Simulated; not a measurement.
# Br6Ru2, PBE: a self-consistent calculation at fixed positions

Program: an electronic-structure code (development build), plane waves with its own PAW datasets. The cell is a slab in vacuum. It was generated, and needn't be a real material.

## Input

Lengths are in Å, energies in eV and positions fractional. Keys for the starting density, mixing and convergence are left out.

```yaml
crystal:
  lattice:
    - [6.353004, 0.0, 0.0]
    - [0.039129, 5.770476, 0.0]
    - [0.0, 0.0, 18.041985]
  atoms:
    - { symbol: Br, position: [0.921154, 0.243616, 0.043336] }
    - { symbol: Br, position: [0.22329, 0.749676, 0.04992] }
    - { symbol: Br, position: [0.908814, 0.168559, 0.255054] }
    - { symbol: Br, position: [0.735178, 0.717721, 0.163604] }
    - { symbol: Br, position: [0.433035, 0.200545, 0.161331] }
    - { symbol: Br, position: [0.279239, 0.673661, 0.246485] }
    - { symbol: Ru, position: [0.58786, 0.93676, 0.253521] }
    - { symbol: Ru, position: [0.597904, 0.43272, 0.258086] }
kpoints:
  mp_grid: { grid: [3, 3, 1], shift: [0.5, 0.0, 0.0] }
magnetization:
  spin_polarized: false
scf:
  occupations: { method: fermi_dirac }
  lower_state_search: "off"
hamiltonian:
  pseudopotentials: { kind: paw }
  xc: pbe
basis:
  ecutwfc: 420
```

## Result

- Free energy: -28453.1831 eV per cell, -3556.6479 eV per atom (its zero depends on the PAW datasets)
- Energy extrapolated to zero smearing: -28452.9748 eV per cell
- Valence electrons: 74
- k-points at the start of the run: 5
- Spin: not polarised

Electrons near each atom are the smooth valence density's integral over a sphere (radii in Å: Br 1.40, Ru 1.40). The spheres may overlap, only waves up to 11 Å⁻¹ are summed, and the values aren't ionic charges.

| Atom | Electrons |
|---|---|
| Br 1 | 5.80 |
| Br 2 | 5.80 |
| Br 3 | 6.14 |
| Br 4 | 6.17 |
| Br 5 | 6.06 |
| Br 6 | 6.13 |
| Ru 7 | 15.23 |
| Ru 8 | 15.05 |

Long-wave Fourier components of the smooth valence density, as its integral over the cell times exp(-iG·r), in electrons:

| h k l | d, Å | Re | Im |
|---|---|---|---|
| 0 0 1 | 18.042 | 19.2 | -60.5 |
| 0 0 2 | 9.021 | -37.5 | -16.0 |
| 1 0 0 | 6.353 | -19.2 | 13.3 |
| 0 0 3 | 6.014 | -0.73 | 29.2 |
| 1 0 1 | 5.992 | 17.9 | 20.6 |
| 1 0 -1 | 5.992 | -11.2 | -24.2 |
| 0 1 0 | 5.771 | 1.07 | -0.10 |
| 0 1 1 | 5.496 | 0.86 | -0.47 |
| 0 1 -1 | 5.496 | 0.58 | 1.16 |
| 1 0 2 | 5.194 | 25.0 | -15.2 |
| 1 0 -2 | 5.194 | 26.1 | -16.3 |
| 0 1 2 | 4.861 | 0.81 | -1.19 |
| 0 1 -2 | 4.861 | -1.50 | 0.78 |
| 0 0 4 | 4.511 | 32.3 | -4.80 |

This state isn't known to be the ground state.
